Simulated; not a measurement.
# YBrCu2O6, PBE: a self-consistent calculation at fixed positions

Program: an electronic-structure code (development build), plane waves with its own PAW datasets. The cell is a crystal's, with a point defect. It was generated, and needn't be a real material.

## Input

Lengths are in Å, energies in eV and positions fractional. Keys for the starting density, mixing and convergence are left out.

```yaml
crystal:
  lattice:
    - [1.751444, 3.139115, -0.024407]
    - [-3.621451, 0.068447, -0.013081]
    - [0.040913, -0.111764, 11.8688]
  atoms:
    - { symbol: "Y", position: [0.98953, 0.961935, 0.007002] }
    - { symbol: Br, position: [0.959694, 0.99254, 0.481822] }
    - { symbol: Cu, position: [0.654016, 0.260349, 0.240885] }
    - { symbol: Cu, position: [0.351265, 0.623699, 0.756269] }
    - { symbol: O, position: [0.94993, 0.946857, 0.251666] }
    - { symbol: O, position: [0.091839, 0.045494, 0.743418] }
    - { symbol: O, position: [0.592478, 0.283811, 0.07911] }
    - { symbol: O, position: [0.343255, 0.693521, 0.574753] }
    - { symbol: O, position: [0.656859, 0.303442, 0.412425] }
    - { symbol: O, position: [0.317058, 0.692929, 0.896435] }
kpoints:
  mp_grid: { grid: [6, 6, 2], shift: [0.5, 0.5, 0.5] }
magnetization:
  spin_polarized: false
scf:
  occupations: { method: fermi_dirac }
  lower_state_search: "off"
hamiltonian:
  pseudopotentials: { kind: paw }
  xc: pbe
basis:
  ecutwfc: 420
```

## Result

- Free energy: -23278.5957 eV per cell, -2327.8596 eV per atom (its zero depends on the PAW datasets)
- Energy extrapolated to zero smearing: -23278.4719 eV per cell
- Valence electrons: 92
- k-points at the start of the run: 36
- Spin: not polarised

Electrons near each atom are the smooth valence density's integral over a sphere (radii in Å: Y 1.40, Br 1.40, Cu 1.40, O 0.95). The spheres may overlap, only waves up to 11 Å⁻¹ are summed, and the values aren't ionic charges.

| Atom | Electrons |
|---|---|
| Y 1 | 8.95 |
| Br 2 | 5.78 |
| Cu 3 | 18.81 |
| Cu 4 | 19.29 |
| O 5 | 5.50 |
| O 6 | 5.47 |
| O 7 | 5.74 |
| O 8 | 5.36 |
| O 9 | 5.44 |
| O 10 | 5.73 |

Long-wave Fourier components of the smooth valence density, as its integral over the cell times exp(-iG·r), in electrons:

| h k l | d, Å | Re | Im |
|---|---|---|---|
| 0 0 1 | 11.867 | 4.90 | -0.82 |
| 0 0 2 | 5.934 | -21.8 | 0.64 |
| 0 0 3 | 3.956 | -2.61 | -2.55 |
| 0 1 0 | 3.196 | 0.08 | -3.01 |
| 1 0 0 | 3.171 | -11.3 | -1.36 |
| 0 1 -1 | 3.098 | 33.1 | 10.5 |
| 1 -1 0 | 3.094 | -6.72 | 2.52 |
| 1 0 -1 | 3.078 | -33.9 | -0.34 |
| 0 1 1 | 3.074 | -28.3 | -10.3 |
| 1 0 1 | 3.049 | 35.9 | -1.49 |
| 1 -1 -1 | 2.997 | 31.4 | -10.3 |
| 1 -1 1 | 2.991 | -27.1 | 4.90 |
| 0 0 4 | 2.967 | 34.7 | -0.71 |
| 0 1 -2 | 2.832 | 10.7 | 6.08 |

This state isn't known to be the ground state.
